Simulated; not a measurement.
# NdSn3, r2SCAN: a self-consistent calculation at fixed positions

Program: an electronic-structure code (development build), plane waves with its own PAW datasets. The system is an isolated atom, molecule or cluster in a periodic box.

## Input

Lengths are in Å, energies in eV and positions fractional. Keys for the starting density, mixing and convergence are left out.

```yaml
crystal:
  lattice:
    - [16.518648, 0.0, 0.0]
    - [0.0, 16.518648, 0.0]
    - [0.0, 0.0, 16.518648]
  atoms:
    - { symbol: Nd, position: [0.5, 0.5, 0.5] }
    - { symbol: Sn, position: [0.5, 0.64382439, 0.64382439] }
    - { symbol: Sn, position: [0.35617561, 0.35617561, 0.5] }
    - { symbol: Sn, position: [0.35617561, 0.5, 0.64382439] }
kpoints:
  mp_grid: { grid: [1, 1, 1], shift: [0.0, 0.0, 0.0] }
magnetization:
  spin_polarized: false
scf:
  occupations: { method: gaussian, width: 0.0203 }
hamiltonian:
  pseudopotentials: { kind: paw }
  xc: r2scan
basis:
  ecutwfc: 500
```

## Result

- Free energy: -25451.1396 eV per cell, -6362.7849 eV per atom (its zero depends on the PAW datasets)
- Energy extrapolated to zero smearing: -25451.1322 eV per cell
- Valence electrons: 56
- k-points at the start of the run: 1 (the crystal's symmetry wasn't imposed)
- Spin: not polarised

Electrons near each atom are the smooth valence density's integral over a sphere (radii in Å: Nd 1.40, Sn 1.40). The spheres may overlap, only waves up to 11 Å⁻¹ are summed, and the values aren't ionic charges.

| Atom | Electrons |
|---|---|
| Nd 1 | 11.49 |
| Sn 2 | 12.01 |
| Sn 3 | 12.01 |
| Sn 4 | 12.02 |

Long-wave Fourier components of the smooth valence density, as its integral over the cell times exp(-iG·r), in electrons:

| h k l | d, Å | Re | Im |
|---|---|---|---|
| 0 0 1 | 16.519 | -44.1 | 21.8 |
| 0 1 0 | 16.519 | -44.0 | 0.00 |
| 1 0 0 | 16.519 | -44.1 | -21.8 |
| 0 1 1 | 11.680 | 26.3 | -13.3 |
| 0 1 -1 | 11.680 | 43.0 | 21.3 |
| 1 0 1 | 11.680 | 43.0 | 0.00 |
| 1 0 -1 | 11.680 | 26.3 | 34.6 |
| 1 1 0 | 11.680 | 26.3 | 13.3 |
| 1 -1 0 | 11.680 | 43.0 | 21.3 |
| 1 1 1 | 9.537 | -19.4 | 0.01 |
| 1 1 -1 | 9.537 | -19.5 | -25.9 |
| 1 -1 1 | 9.537 | -52.1 | 0.00 |
| 1 -1 -1 | 9.537 | -19.4 | -25.9 |
| 0 0 2 | 8.259 | 19.0 | -25.3 |

This state isn't known to be the ground state.
